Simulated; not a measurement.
# Zn2Si2Eu2, PBE: a self-consistent calculation at fixed positions

Program: an electronic-structure code (development build), plane waves with its own PAW datasets. The cell is strained, with displaced atoms. It was generated, and needn't be a real material.

## Input

Lengths are in Å, energies in eV and positions fractional. Keys for the starting density, mixing and convergence are left out.

```yaml
crystal:
  lattice:
    - [2.128313, 3.68799, -0.010037]
    - [-2.121375, 3.683984, -0.008241]
    - [-0.003598, -0.021135, 8.496015]
  atoms:
    - { symbol: Zn, position: [0.351978, 0.336314, 0.255436] }
    - { symbol: Zn, position: [0.635847, 0.67635, 0.750798] }
    - { symbol: Si, position: [0.356769, 0.359714, 0.750727] }
    - { symbol: Si, position: [0.703214, 0.644461, 0.27617] }
    - { symbol: Eu, position: [0.018351, 0.005877, 0.008685] }
    - { symbol: Eu, position: [0.978506, 0.037135, 0.492395] }
kpoints:
  mp_grid: { grid: [5, 5, 2], shift: [0.5, 0.0, 0.0] }
magnetization:
  spin_polarized: false
scf:
  occupations: { method: fermi_dirac }
  lower_state_search: "off"
hamiltonian:
  pseudopotentials: { kind: paw }
  xc: pbe
basis:
  ecutwfc: 420
```

## Result

- Free energy: -25432.2371 eV per cell, -4238.7062 eV per atom (its zero depends on the PAW datasets)
- Energy extrapolated to zero smearing: -25431.3465 eV per cell
- Valence electrons: 66
- k-points at the start of the run: 26
- Spin: not polarised

Electrons near each atom are the smooth valence density's integral over a sphere (radii in Å: Zn 1.40, Si 1.40, Eu 1.40). The spheres may overlap, only waves up to 11 Å⁻¹ are summed, and the values aren't ionic charges.

| Atom | Electrons |
|---|---|
| Zn 1 | 11.48 |
| Zn 2 | 11.49 |
| Si 3 | 3.38 |
| Si 4 | 3.37 |
| Eu 5 | 14.67 |
| Eu 6 | 14.73 |

Long-wave Fourier components of the smooth valence density, as its integral over the cell times exp(-iG·r), in electrons:

| h k l | d, Å | Re | Im |
|---|---|---|---|
| 0 0 1 | 8.496 | -0.91 | -1.53 |
| 0 0 2 | 4.248 | 0.60 | 1.36 |
| 1 1 0 | 3.686 | 13.9 | -2.51 |
| 1 0 0 | 3.685 | 9.02 | 0.11 |
| 0 1 0 | 3.679 | 11.0 | -2.66 |
| 1 1 -1 | 3.388 | -13.6 | -0.13 |
| 1 0 -1 | 3.385 | 11.6 | -0.49 |
| 0 1 -1 | 3.378 | 14.1 | 2.65 |
| 1 0 1 | 3.377 | -11.1 | -4.77 |
| 1 1 1 | 3.375 | 13.9 | -1.21 |
| 0 1 1 | 3.374 | -13.0 | 1.67 |
| 0 0 3 | 2.832 | 1.08 | -2.97 |
| 1 1 -2 | 2.791 | 24.7 | -1.87 |
| 1 0 -2 | 2.788 | 28.7 | 1.01 |

This state isn't known to be the ground state.
